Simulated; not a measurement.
# In2CaP2, r2SCAN: a self-consistent calculation at fixed positions

Program: an electronic-structure code (development build), plane waves with its own PAW datasets. The cell is a known structure type with other elements put in, at an estimated volume. It was generated, and needn't be a real material.

## Input

Lengths are in Å, energies in eV and positions fractional. Keys for the starting density, mixing and convergence are left out.

```yaml
crystal:
  lattice:
    - [2.174071, 3.765601, 0.0]
    - [-2.174071, 3.765601, 0.0]
    - [0.0, 0.0, 7.147952]
  atoms:
    - { symbol: In, position: [0.3333, 0.3334, 0.6369] }
    - { symbol: In, position: [0.6667, 0.6666, 0.3631] }
    - { symbol: Ca, position: [0.0, 0.0, 0.0] }
    - { symbol: P, position: [0.3333, 0.3334, 0.2405] }
    - { symbol: P, position: [0.6667, 0.6666, 0.7595] }
kpoints:
  mp_grid: { grid: [5, 5, 3], shift: [0.0, 0.0, 0.0] }
magnetization:
  spin_polarized: false
scf:
  occupations: { method: fermi_dirac }
  lower_state_search: "off"
hamiltonian:
  pseudopotentials: { kind: paw }
  xc: r2scan
basis:
  ecutwfc: 500
```

## Result

- Free energy: -14565.4065 eV per cell, -2913.0813 eV per atom (its zero depends on the PAW datasets)
- Energy extrapolated to zero smearing: -14565.3506 eV per cell
- Valence electrons: 46
- k-points at the start of the run: 24
- Spin: not polarised

Electrons near each atom are the smooth valence density's integral over a sphere (radii in Å: In 1.40, Ca 1.40, P 1.39). The spheres may overlap, only waves up to 11 Å⁻¹ are summed, and the values aren't ionic charges.

| Atom | Electrons |
|---|---|
| In 1 | 11.52 |
| In 2 | 11.52 |
| Ca 3 | 8.40 |
| P 4 | 4.50 |
| P 5 | 4.50 |

Long-wave Fourier components of the smooth valence density, as the integral over the cell of the density times exp(-iG·r), in electrons:

| h k l | d, Å | Re | Im |
|---|---|---|---|
| 0 0 1 | 7.148 | -5.88 | 0.00 |
| 0 1 0 | 3.766 | -5.08 | 0.00 |
| 1 0 0 | 3.766 | -5.07 | 0.00 |
| 1 1 0 | 3.766 | -5.07 | 0.00 |
| 0 0 2 | 3.574 | -1.17 | 0.00 |
| 0 1 1 | 3.332 | 18.2 | 0.00 |
| 0 1 -1 | 3.332 | 4.33 | 0.00 |
| 1 0 1 | 3.332 | 18.2 | 0.00 |
| 1 0 -1 | 3.332 | 4.32 | 0.00 |
| 1 1 1 | 3.332 | 4.32 | 0.00 |
| 1 1 -1 | 3.332 | 18.2 | 0.00 |
| 0 1 2 | 2.592 | -4.45 | 0.00 |
| 0 1 -2 | 2.592 | 18.5 | 0.00 |
| 1 0 2 | 2.592 | -4.46 | 0.00 |

This state isn't known to be the ground state.
